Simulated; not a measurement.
# Pb2F6Tl4, PBEsol: a self-consistent calculation at fixed positions

Program: an electronic-structure code (development build), plane waves with its own PAW datasets. The cell is a known structure type with other elements put in, then strained and with its atoms displaced. It was generated, and needn't be a real material.

## Input

Lengths are in Å, energies in eV and positions fractional. Keys for the starting density, mixing and convergence are left out.

```yaml
crystal:
  lattice:
    - [5.262577, 3.636533, -0.003272]
    - [5.270163, -3.647504, -0.000679]
    - [0.002192, 0.00208, -5.83126]
  atoms:
    - { symbol: Pb, position: [0.087658, 0.894472, 0.746774] }
    - { symbol: Pb, position: [0.895913, 0.067031, 0.236873] }
    - { symbol: F, position: [0.105663, 0.143358, 0.996821] }
    - { symbol: F, position: [0.877087, 0.870596, 0.498192] }
    - { symbol: F, position: [0.883018, 0.877294, 0.008681] }
    - { symbol: F, position: [0.135838, 0.123695, 0.501073] }
    - { symbol: F, position: [0.404918, 0.619331, 0.793748] }
    - { symbol: F, position: [0.603261, 0.410615, 0.344554] }
    - { symbol: Tl, position: [0.484629, 0.172974, 0.746167] }
    - { symbol: Tl, position: [0.540682, 0.814053, 0.223574] }
    - { symbol: Tl, position: [0.801668, 0.500329, 0.766075] }
    - { symbol: Tl, position: [0.156519, 0.517548, 0.296131] }
kpoints:
  mp_grid: { grid: [3, 3, 3], shift: [0.0, 0.0, 0.0] }
magnetization:
  spin_polarized: false
scf:
  occupations: { method: fermi_dirac, width: 0.0518 }
  lower_state_search: "off"
hamiltonian:
  pseudopotentials: { kind: paw }
  xc: pbesol
basis:
  ecutwfc: 420
```

## Result

- Free energy: -73489.2720 eV per cell, -6124.1060 eV per atom (its zero depends on the PAW datasets)
- Energy extrapolated to zero smearing: -73489.2529 eV per cell
- Valence electrons: 122
- k-points at the start of the run: 14
- Spin: not polarised

Electrons near each atom are the smooth valence density's integral over a sphere (radii in Å: Pb 1.40, F 0.96, Tl 1.40). The spheres may overlap, only waves up to 11 Å⁻¹ are summed, and the values aren't ionic charges.

| Atom | Electrons |
|---|---|
| Pb 1 | 12.43 |
| Pb 2 | 12.72 |
| F 3 | 6.75 |
| F 4 | 6.84 |
| F 5 | 6.94 |
| F 6 | 6.72 |
| F 7 | 6.68 |
| F 8 | 6.62 |
| Tl 9 | 11.17 |
| Tl 10 | 11.20 |
| Tl 11 | 11.20 |
| Tl 12 | 11.19 |

Long-wave Fourier components of the smooth valence density, as its integral over the cell times exp(-iG·r), in electrons:

| h k l | d, Å | Re | Im |
|---|---|---|---|
| 0 1 0 | 5.997 | 14.9 | 4.44 |
| 1 0 0 | 5.985 | 15.6 | 4.16 |
| 0 0 1 | 5.831 | -1.72 | 1.17 |
| 1 1 0 | 5.266 | 14.7 | 1.92 |
| 0 1 -1 | 4.181 | 3.27 | 4.25 |
| 0 1 1 | 4.180 | 4.79 | 2.11 |
| 1 0 1 | 4.179 | 5.63 | -1.02 |
| 1 0 -1 | 4.175 | -4.86 | 4.32 |
| 1 1 1 | 3.910 | 3.38 | -1.73 |
| 1 1 -1 | 3.907 | -3.89 | -6.61 |
| 1 -1 0 | 3.642 | 21.8 | -0.77 |
| 1 2 0 | 3.165 | 0.54 | 6.65 |
| 2 1 0 | 3.160 | 7.09 | 5.23 |
| 1 -1 1 | 3.090 | 30.1 | 4.79 |

This state isn't known to be the ground state.
